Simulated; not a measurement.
# H8N4K4, PBE: a self-consistent calculation at fixed positions

Program: an electronic-structure code (development build), plane waves with its own PAW datasets. The cell is a known structure type with other elements put in, at an estimated volume. It was generated, and needn't be a real material.

## Input

Lengths are in Å, energies in eV and positions fractional. Keys for the starting density, mixing and convergence are left out.

```yaml
crystal:
  lattice:
    - [-4.957949, 0.0, 4.465977]
    - [4.957949, 0.0, 4.465977]
    - [0.0, 5.792861, 4.465977]
  atoms:
    - { symbol: H, position: [0.332, 0.412, 0.886] }
    - { symbol: H, position: [0.298, 0.218, 0.114] }
    - { symbol: H, position: [0.588, 0.668, 0.114] }
    - { symbol: H, position: [0.782, 0.702, 0.886] }
    - { symbol: H, position: [0.418, 0.838, 0.614] }
    - { symbol: H, position: [0.452, 0.032, 0.386] }
    - { symbol: H, position: [0.162, 0.582, 0.386] }
    - { symbol: H, position: [0.968, 0.548, 0.614] }
    - { symbol: "N", position: [0.2365, 0.2365, 0.0] }
    - { symbol: "N", position: [0.7635, 0.7635, 0.0] }
    - { symbol: "N", position: [0.5135, 0.0135, 0.5] }
    - { symbol: "N", position: [0.9865, 0.4865, 0.5] }
    - { symbol: K, position: [0.8548, 0.8548, 0.2904] }
    - { symbol: K, position: [0.1452, 0.1452, 0.7096] }
    - { symbol: K, position: [0.8952, 0.3952, 0.2096] }
    - { symbol: K, position: [0.6048, 0.1048, 0.7904] }
kpoints:
  mp_grid: { grid: [3, 3, 3], shift: [0.5, 0.5, 0.5] }
magnetization:
  spin_polarized: false
scf:
  occupations: { method: fermi_dirac }
  lower_state_search: "off"
hamiltonian:
  pseudopotentials: { kind: paw }
  xc: pbe
basis:
  ecutwfc: 420
```

## Result

- Free energy: -7819.1709 eV per cell, -488.6982 eV per atom (its zero depends on the PAW datasets)
- Energy extrapolated to zero smearing: -7819.1709 eV per cell
- Valence electrons: 64
- k-points at the start of the run: 8
- Spin: not polarised

Electrons near each atom are the smooth valence density's integral over a sphere (radii in Å: H 0.66, N 1.02, K 1.40). The spheres may overlap, only waves up to 11 Å⁻¹ are summed, and the values aren't ionic charges.

| Atom | Electrons |
|---|---|
| H 1 | 0.94 |
| H 2 | 0.94 |
| H 3 | 0.94 |
| H 4 | 0.94 |
| H 5 | 0.94 |
| H 6 | 0.94 |
| H 7 | 0.94 |
| H 8 | 0.94 |
| N 9 | 5.18 |
| N 10 | 5.18 |
| N 11 | 5.18 |
| N 12 | 5.18 |
| K 13 | 7.90 |
| K 14 | 7.90 |
| K 15 | 7.90 |
| K 16 | 7.90 |

Long-wave Fourier components of the smooth valence density, as its integral over the cell times exp(-iG·r), in electrons:

| h k l | d, Å | Re | Im |
|---|---|---|---|
| 0 1 0 | 5.759 | 8.51 | -8.51 |
| 0 1 1 | 5.759 | 8.51 | 8.51 |
| 1 0 0 | 5.759 | 8.51 | 8.51 |
| 1 0 1 | 5.759 | 8.51 | -8.51 |
| 1 -1 1 | 3.767 | 14.4 | 0.00 |
| 1 -1 -1 | 3.767 | 14.4 | 0.00 |
| 1 1 0 | 3.537 | -24.7 | 0.00 |
| 1 1 2 | 3.537 | -24.7 | 0.00 |
| 0 1 2 | 3.338 | -9.62 | 9.62 |
| 0 1 -1 | 3.338 | -9.62 | -9.62 |
| 1 0 2 | 3.338 | -9.62 | -9.62 |
| 1 0 -1 | 3.338 | -9.62 | 9.62 |
| 0 2 1 | 3.318 | 4.00 | 0.00 |
| 2 0 1 | 3.318 | 4.00 | 0.00 |

This state isn't known to be the ground state.
